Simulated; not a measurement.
# B2Ga4, r2SCAN: a self-consistent calculation at fixed positions

Program: an electronic-structure code (development build), plane waves with its own PAW datasets. The cell is a known structure type with other elements put in, at an estimated volume, with no exact symmetry. It was generated, and needn't be a real material.

## Input

Lengths are in Å, energies in eV and positions fractional. Keys for the starting density, mixing and convergence are left out.

```yaml
crystal:
  lattice:
    - [4.09751444, 0.0802205, 0.05862564]
    - [-1.97928368, 3.47107255, -0.08239058]
    - [0.09425028, -0.09853007, 6.56064647]
  atoms:
    - { symbol: B, position: [0.932318, 0.006886, 0.259898] }
    - { symbol: B, position: [0.983661, 0.986282, 0.731018] }
    - { symbol: Ga, position: [0.319288, 0.614519, 0.429367] }
    - { symbol: Ga, position: [0.657664, 0.434208, 0.983071] }
    - { symbol: Ga, position: [0.287278, 0.636838, 0.046051] }
    - { symbol: Ga, position: [0.655491, 0.338804, 0.557344] }
kpoints:
  mp_grid: { grid: [5, 5, 3], shift: [0.0, 0.5, 0.5] }
magnetization:
  spin_polarized: false
scf:
  occupations: { method: methfessel_paxton, width: 0.2459 }
  lower_state_search: "off"
hamiltonian:
  pseudopotentials: { kind: paw }
  xc: r2scan
basis:
  ecutwfc: 500
```

## Result

- Free energy: -15466.4030 eV per cell, -2577.7338 eV per atom (its zero depends on the PAW datasets)
- Energy extrapolated to zero smearing: -15466.4027 eV per cell
- Valence electrons: 58
- k-points at the start of the run: 38
- Spin: not polarised

Electrons near each atom are the smooth valence density's integral over a sphere (radii in Å: B 1.15, Ga 1.40). The spheres may overlap, only waves up to 11 Å⁻¹ are summed, and the values aren't ionic charges.

| Atom | Electrons |
|---|---|
| B 1 | 2.21 |
| B 2 | 2.10 |
| Ga 3 | 12.19 |
| Ga 4 | 12.34 |
| Ga 5 | 12.39 |
| Ga 6 | 12.10 |

Long-wave Fourier components of the smooth valence density, as its integral over the cell times exp(-iG·r), in electrons:

| h k l | d, Å | Re | Im |
|---|---|---|---|
| 0 0 1 | 6.556 | 0.90 | -3.04 |
| 1 0 0 | 3.599 | -14.3 | -1.31 |
| 0 1 0 | 3.508 | -24.8 | 1.71 |
| 1 -1 0 | 3.476 | -7.77 | -0.49 |
| 0 0 2 | 3.278 | 27.5 | -2.25 |
| 1 0 1 | 3.168 | -8.30 | -0.57 |
| 1 0 -1 | 3.142 | 10.4 | -0.61 |
| 0 1 -1 | 3.134 | -11.3 | 2.81 |
| 1 -1 1 | 3.124 | 12.5 | -0.42 |
| 0 1 1 | 3.054 | 3.96 | 6.84 |
| 1 -1 -1 | 3.021 | -8.32 | -3.55 |
| 1 0 2 | 2.436 | -8.50 | 0.38 |
| 1 -1 2 | 2.434 | -13.5 | -0.15 |
| 0 1 -2 | 2.433 | -15.6 | 0.75 |

This state isn't known to be the ground state.
